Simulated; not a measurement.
# Ru3Yb, r2SCAN: a self-consistent calculation at fixed positions

Program: an electronic-structure code (development build), plane waves with its own PAW datasets. The cell is a known structure type with other elements put in, then strained and with its atoms displaced. It was generated, and needn't be a real material.

## Input

Lengths are in Å, energies in eV and positions fractional. Keys for the starting density, mixing and convergence are left out.

```yaml
crystal:
  lattice:
    - [4.128918, 0.049424, 0.032622]
    - [0.049424, 4.09076, -0.047197]
    - [0.032622, -0.047197, 3.907223]
  atoms:
    - { symbol: Ru, position: [0.002035, 0.444018, 0.456077] }
    - { symbol: Ru, position: [0.474994, 0.038979, 0.500949] }
    - { symbol: Ru, position: [0.522471, 0.475504, 0.003534] }
    - { symbol: Yb, position: [0.007357, 0.951762, 0.986329] }
kpoints:
  mp_grid: { grid: [4, 5, 5], shift: [0.0, 0.0, 0.0] }
magnetization:
  spin_polarized: false
scf:
  occupations: { method: tetrahedron }
  lower_state_search: standard
hamiltonian:
  pseudopotentials: { kind: paw }
  xc: r2scan
basis:
  ecutwfc: 500
```

## Result

- Free energy: -31476.5574 eV per cell, -7869.1394 eV per atom (its zero depends on the PAW datasets)
- Valence electrons: 72
- k-points at the start of the run: 51
- Spin: not polarised

Electrons near each atom are the smooth valence density's integral over a sphere (radii in Å: Ru 1.40, Yb 1.40). The spheres may overlap, only waves up to 11 Å⁻¹ are summed, and the values aren't ionic charges.

| Atom | Electrons |
|---|---|
| Ru 1 | 15.21 |
| Ru 2 | 15.21 |
| Ru 3 | 15.15 |
| Yb 4 | 22.41 |

Long-wave Fourier components of the smooth valence density, as its integral over the cell times exp(-iG·r), in electrons:

| h k l | d, Å | Re | Im |
|---|---|---|---|
| 1 0 0 | 4.128 | 7.37 | -1.24 |
| 0 1 0 | 4.089 | 6.75 | -3.23 |
| 0 0 1 | 3.906 | 7.44 | -1.79 |
| 1 1 0 | 2.941 | 6.77 | 1.91 |
| 1 -1 0 | 2.870 | 6.67 | -8.50 |
| 1 0 1 | 2.861 | 7.01 | 1.13 |
| 0 1 -1 | 2.859 | 6.72 | 4.71 |
| 1 0 -1 | 2.814 | 6.87 | 3.09 |
| 0 1 1 | 2.791 | 4.13 | 12.3 |
| 1 1 -1 | 2.356 | 35.6 | 2.47 |
| 1 -1 1 | 2.345 | 34.2 | -3.68 |
| 1 1 1 | 2.344 | 33.5 | 8.08 |
| 1 -1 -1 | 2.282 | 31.0 | -8.98 |
| 2 0 0 | 2.064 | 29.8 | -1.09 |

This state isn't known to be the ground state.
